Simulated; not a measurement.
# P2Tl2N, PBE: a self-consistent calculation at fixed positions

Program: an electronic-structure code (development build), plane waves with its own PAW datasets. The cell is a crystal's, with a point defect. It was generated, and needn't be a real material.

## Input

Lengths are in Å, energies in eV and positions fractional. Keys for the starting density, mixing and convergence are left out.

```yaml
crystal:
  lattice:
    - [-3.068952, -0.000434, 3.0525]
    - [3.069761, -0.004618, 3.053309]
    - [-0.004184, 6.109549, -0.005052]
  atoms:
    - { symbol: P, position: [0.029552, 0.96704, 0.497093] }
    - { symbol: P, position: [0.500668, 0.469107, 0.987188] }
    - { symbol: Tl, position: [0.970781, 0.016794, 0.010498] }
    - { symbol: Tl, position: [0.504769, 0.479522, 0.515284] }
    - { symbol: "N", position: [0.403154, 0.008202, 0.680273] }
kpoints:
  mp_grid: { grid: [4, 4, 3], shift: [0.0, 0.5, 0.0] }
magnetization:
  spin_polarized: false
scf:
  occupations: { method: fermi_dirac }
  lower_state_search: "off"
hamiltonian:
  pseudopotentials: { kind: paw }
  xc: pbe
basis:
  ecutwfc: 420
```

## Result

- Free energy: -24779.0532 eV per cell, -4955.8106 eV per atom (its zero depends on the PAW datasets)
- Energy extrapolated to zero smearing: -24779.0012 eV per cell
- Valence electrons: 41
- k-points at the start of the run: 24
- Spin: not polarised

Electrons near each atom are the smooth valence density's integral over a sphere (radii in Å: P 1.39, Tl 1.40, N 1.02). The spheres may overlap, only waves up to 11 Å⁻¹ are summed, and the values aren't ionic charges.

| Atom | Electrons |
|---|---|
| P 1 | 4.28 |
| P 2 | 4.04 |
| Tl 3 | 11.16 |
| Tl 4 | 11.24 |
| N 5 | 4.52 |

Long-wave Fourier components of the smooth valence density, as its integral over the cell times exp(-iG·r), in electrons:

| h k l | d, Å | Re | Im |
|---|---|---|---|
| 0 0 1 | 6.109 | -1.87 | 4.66 |
| 0 1 0 | 4.330 | 4.07 | -2.33 |
| 1 0 0 | 4.329 | -3.63 | -0.88 |
| 0 1 -1 | 3.536 | 9.58 | -2.58 |
| 1 0 -1 | 3.532 | 10.6 | 6.85 |
| 1 0 1 | 3.532 | 14.5 | -1.82 |
| 0 1 1 | 3.529 | 10.0 | 1.22 |
| 1 -1 0 | 3.069 | 14.4 | -2.20 |
| 0 0 2 | 3.055 | 15.2 | -4.45 |
| 1 1 0 | 3.053 | 14.6 | -0.17 |
| 1 -1 1 | 2.744 | 2.81 | 1.84 |
| 1 -1 -1 | 2.741 | -0.98 | 5.73 |
| 1 1 -1 | 2.733 | -0.33 | 2.91 |
| 1 1 1 | 2.729 | 2.48 | -1.37 |

This state isn't known to be the ground state.
